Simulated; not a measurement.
# Au2Rb2Se2, PBE: a self-consistent calculation at fixed positions

Program: an electronic-structure code (development build), plane waves with its own PAW datasets. The cell is strained, with displaced atoms. It was generated, and needn't be a real material.

## Input

Lengths are in Å, energies in eV and positions fractional. Keys for the starting density, mixing and convergence are left out.

```yaml
crystal:
  lattice:
    - [3.315049, 4.119178, 0.027499]
    - [3.4956, -4.266141, -0.080865]
    - [0.053067, -0.087711, -6.792872]
  atoms:
    - { symbol: Au, position: [0.966288, 0.031993, 0.958054] }
    - { symbol: Au, position: [0.011939, 0.959442, 0.520123] }
    - { symbol: Rb, position: [0.38736, 0.650634, 0.684927] }
    - { symbol: Rb, position: [0.663378, 0.335253, 0.291161] }
    - { symbol: Se, position: [0.819214, 0.228304, 0.746542] }
    - { symbol: Se, position: [0.216527, 0.762668, 0.26801] }
kpoints:
  mp_grid: { grid: [4, 4, 3], shift: [0.0, 0.5, 0.0] }
magnetization:
  spin_polarized: false
scf:
  occupations: { method: cold, width: 0.0901 }
  lower_state_search: "off"
hamiltonian:
  pseudopotentials: { kind: paw }
  xc: pbe
basis:
  ecutwfc: 420
```

## Result

- Free energy: -43773.4621 eV per cell, -7295.5770 eV per atom (its zero depends on the PAW datasets)
- Energy extrapolated to zero smearing: -43773.4621 eV per cell
- Valence electrons: 88
- k-points at the start of the run: 24
- Spin: not polarised

Electrons near each atom are the smooth valence density's integral over a sphere (radii in Å: Au 1.40, Rb 1.40, Se 1.40). The spheres may overlap, only waves up to 11 Å⁻¹ are summed, and the values aren't ionic charges.

| Atom | Electrons |
|---|---|
| Au 1 | 18.19 |
| Au 2 | 17.90 |
| Rb 3 | 7.50 |
| Rb 4 | 7.47 |
| Se 5 | 15.82 |
| Se 6 | 15.03 |

Long-wave Fourier components of the smooth valence density, as the integral over the cell of the density times exp(-iG·r), in electrons:

| h k l | d, Å | Re | Im |
|---|---|---|---|
| 0 0 1 | 6.791 | -7.34 | 6.30 |
| 0 1 0 | 5.396 | 27.2 | 0.67 |
| 1 0 0 | 5.175 | 31.9 | 2.46 |
| 0 1 1 | 4.284 | 18.7 | -2.32 |
| 1 -1 0 | 4.189 | 0.56 | 5.13 |
| 0 1 -1 | 4.168 | -15.2 | -14.3 |
| 1 0 -1 | 4.125 | 18.1 | -1.70 |
| 1 0 1 | 4.107 | -15.3 | 12.6 |
| 1 -1 -1 | 3.606 | 21.4 | 0.79 |
| 1 -1 1 | 3.525 | -17.9 | 16.8 |
| 1 1 0 | 3.403 | 57.7 | -0.53 |
| 0 0 2 | 3.395 | -7.09 | 4.29 |
| 1 1 1 | 3.060 | 0.89 | 2.27 |
| 1 1 -1 | 3.024 | -9.58 | -5.59 |

This state isn't known to be the ground state.
